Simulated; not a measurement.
# Si2, LDA: a self-consistent calculation at fixed positions

Program: an electronic-structure code (development build), plane waves with its own PAW datasets. The cell is a known structure type with other elements put in, at an estimated volume. It was generated, and needn't be a real material.

## Input

Lengths are in Å, energies in eV and positions fractional. Keys for the starting density, mixing and convergence are left out.

```yaml
crystal:
  lattice:
    - [0.0, 2.732128, 2.732128]
    - [2.732128, 0.0, 2.732128]
    - [2.732128, 2.732128, 0.0]
  atoms:
    - { symbol: Si, position: [0.0, 0.0, 0.0] }
    - { symbol: Si, position: [0.25, 0.25, 0.25] }
kpoints:
  mp_grid: { grid: [6, 6, 6], shift: [0.0, 0.0, 0.0] }
magnetization:
  spin_polarized: false
scf:
  occupations: { method: fermi_dirac, width: 0.0306 }
  lower_state_search: "off"
hamiltonian:
  pseudopotentials: { kind: paw }
  xc: lda
basis:
  ecutwfc: 420
```

## Result

- Free energy: -1217.2574 eV per cell, -608.6287 eV per atom (its zero depends on the PAW datasets)
- Energy extrapolated to zero smearing: -1217.2574 eV per cell
- Valence electrons: 8
- k-points at the start of the run: 16
- Spin: not polarised

Electrons near each atom are the smooth valence density's integral over a sphere (radii in Å: Si 1.40). The spheres may overlap, only waves up to 11 Å⁻¹ are summed, and the values aren't ionic charges.

| Atom | Electrons |
|---|---|
| Si 1 | 3.54 |
| Si 2 | 3.54 |

Long-wave Fourier components of the smooth valence density, as its integral over the cell times exp(-iG·r), in electrons:

| h k l | d, Å | Re | Im |
|---|---|---|---|
| 1 1 1 | 3.155 | 1.27 | 1.27 |
| 0 1 0 | 3.155 | 1.27 | -1.27 |
| 1 0 0 | 3.155 | 1.27 | -1.27 |
| 0 0 1 | 3.155 | 1.27 | -1.27 |
| 1 2 1 | 1.932 | -0.03 | 0.00 |
| 2 1 1 | 1.932 | -0.03 | 0.00 |
| 0 1 -1 | 1.932 | -0.03 | 0.00 |
| 1 0 -1 | 1.932 | -0.03 | 0.00 |
| 1 1 2 | 1.932 | -0.03 | 0.00 |
| 1 -1 0 | 1.932 | -0.03 | 0.00 |
| 0 1 2 | 1.647 | -0.23 | -0.23 |
| 0 2 1 | 1.647 | -0.23 | -0.23 |
| 1 0 2 | 1.647 | -0.23 | -0.23 |
| 1 2 2 | 1.647 | -0.23 | 0.23 |

This state isn't known to be the ground state.
